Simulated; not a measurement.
# ZrO2, a composed functional: a self-consistent calculation at fixed positions

Program: an electronic-structure code (development build), plane waves with its own PAW datasets. The cell is a known structure type with other elements put in, at an estimated volume. It was generated, and needn't be a real material.

## Input

Lengths are in Å, energies in eV and positions fractional. Keys for the starting density, mixing and convergence are left out.

```yaml
crystal:
  lattice:
    - [0.0, 2.445672, 2.445672]
    - [2.445672, 0.0, 2.445672]
    - [2.445672, 2.445672, 0.0]
  atoms:
    - { symbol: Zr, position: [0.0, 0.0, 0.0] }
    - { symbol: O, position: [0.25, 0.25, 0.25] }
    - { symbol: O, position: [0.75, 0.75, 0.75] }
kpoints:
  mp_grid: { grid: [4, 4, 4], shift: [0, 0, 0] }
magnetization:
  spin_polarized: false
scf:
  occupations: { method: methfessel_paxton, width: 0.016 }
hamiltonian:
  pseudopotentials: { kind: paw }
  xc: { preset: r2scan0, exx: 0.382 }
basis:
  ecutwfc: 500
```

## Result

The hybrid ran on the mesh above. Its free energy and density were then corrected to a 6×6×6 mesh, by adding the change that an r2SCAN run showed between the two meshes.

- Free energy: -5335.8871 eV per cell, -1778.6290 eV per atom (its zero depends on the PAW datasets)
- Valence electrons: 24
- k-points at the start of the run: 8
- Spin: not polarised

Electrons near each atom are the smooth valence density's integral over a sphere (radii in Å: Zr 1.40, O 0.95). The spheres may overlap, only waves up to 11 Å⁻¹ are summed, and the values aren't ionic charges.

| Atom | Electrons |
|---|---|
| Zr 1 | 10.50 |
| O 2 | 5.99 |
| O 3 | 5.99 |

Long-wave Fourier components of the smooth valence density, as its integral over the cell times exp(-iG·r), in electrons:

| h k l | d, Å | Re | Im |
|---|---|---|---|
| 0 0 1 | 2.824 | 5.45 | 0.00 |
| 0 1 0 | 2.824 | 5.45 | 0.00 |
| 1 0 0 | 2.824 | 5.45 | 0.00 |
| 1 1 1 | 2.824 | 5.45 | 0.00 |
| 0 1 1 | 2.446 | -3.46 | 0.00 |
| 1 0 1 | 2.446 | -3.46 | 0.00 |
| 1 1 0 | 2.446 | -3.46 | 0.00 |
| 0 1 -1 | 1.729 | 7.21 | 0.00 |
| 1 0 -1 | 1.729 | 7.21 | 0.00 |
| 1 1 2 | 1.729 | 7.21 | 0.00 |
| 1 2 1 | 1.729 | 7.21 | 0.00 |
| 1 -1 0 | 1.729 | 7.21 | 0.00 |
| 2 1 1 | 1.729 | 7.21 | 0.00 |
| 0 1 2 | 1.475 | 1.32 | 0.00 |

This state isn't known to be the ground state.
